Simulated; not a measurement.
# InOCl, r2SCAN: a self-consistent calculation at fixed positions

Program: an electronic-structure code (development build), plane waves with its own PAW datasets. The system is an isolated atom, molecule or cluster in a periodic box.

## Input

Lengths are in Å, energies in eV and positions fractional. Keys for the starting density, mixing and convergence are left out.

```yaml
crystal:
  lattice:
    - [12.2544, 0.0, 0.0]
    - [0.0, 12.2544, 0.0]
    - [0.0, 0.0, 12.2544]
  atoms:
    - { symbol: In, position: [0.5, 0.5, 0.5] }
    - { symbol: O, position: [0.627226612, 0.5, 0.588260984] }
    - { symbol: Cl, position: [0.334752522, 0.5, 0.614637219] }
kpoints:
  mp_grid: { grid: [1, 1, 1], shift: [0.0, 0.0, 0.0] }
magnetization:
  spin_polarized: false
scf:
  occupations: { method: gaussian, width: 0.0709 }
  lower_state_search: "off"
hamiltonian:
  pseudopotentials: { kind: paw }
  xc: r2scan
basis:
  ecutwfc: 500
```

## Result

- Free energy: -7260.7143 eV per cell, -2420.2381 eV per atom (its zero depends on the PAW datasets)
- Energy extrapolated to zero smearing: -7260.7143 eV per cell
- Valence electrons: 26
- k-points at the start of the run: 1
- Spin: not polarised

Electrons near each atom are the smooth valence density's integral over a sphere (radii in Å: In 1.40, O 0.95, Cl 1.28). The spheres may overlap, only waves up to 11 Å⁻¹ are summed, and the values aren't ionic charges.

| Atom | Electrons |
|---|---|
| In 1 | 11.48 |
| O 2 | 5.46 |
| Cl 3 | 6.12 |

Long-wave Fourier components of the smooth valence density, as its integral over the cell times exp(-iG·r), in electrons:

| h k l | d, Å | Re | Im |
|---|---|---|---|
| 0 0 1 | 12.254 | -22.5 | 7.94 |
| 0 1 0 | 12.254 | -25.1 | 0.00 |
| 1 0 0 | 12.254 | -19.7 | -1.41 |
| 0 1 1 | 8.665 | 21.7 | -7.64 |
| 0 1 -1 | 8.665 | 21.7 | 7.64 |
| 1 0 1 | 8.665 | 19.0 | -4.04 |
| 1 0 -1 | 8.665 | 16.2 | 5.08 |
| 1 1 0 | 8.665 | 19.1 | 1.26 |
| 1 -1 0 | 8.665 | 19.1 | 1.26 |
| 1 1 1 | 7.075 | -18.4 | 3.97 |
| 1 1 -1 | 7.075 | -15.7 | -4.81 |
| 1 -1 1 | 7.075 | -18.4 | 3.97 |
| 1 -1 -1 | 7.075 | -15.7 | -4.81 |
| 0 0 2 | 6.127 | 14.2 | -11.4 |

This state isn't known to be the ground state.
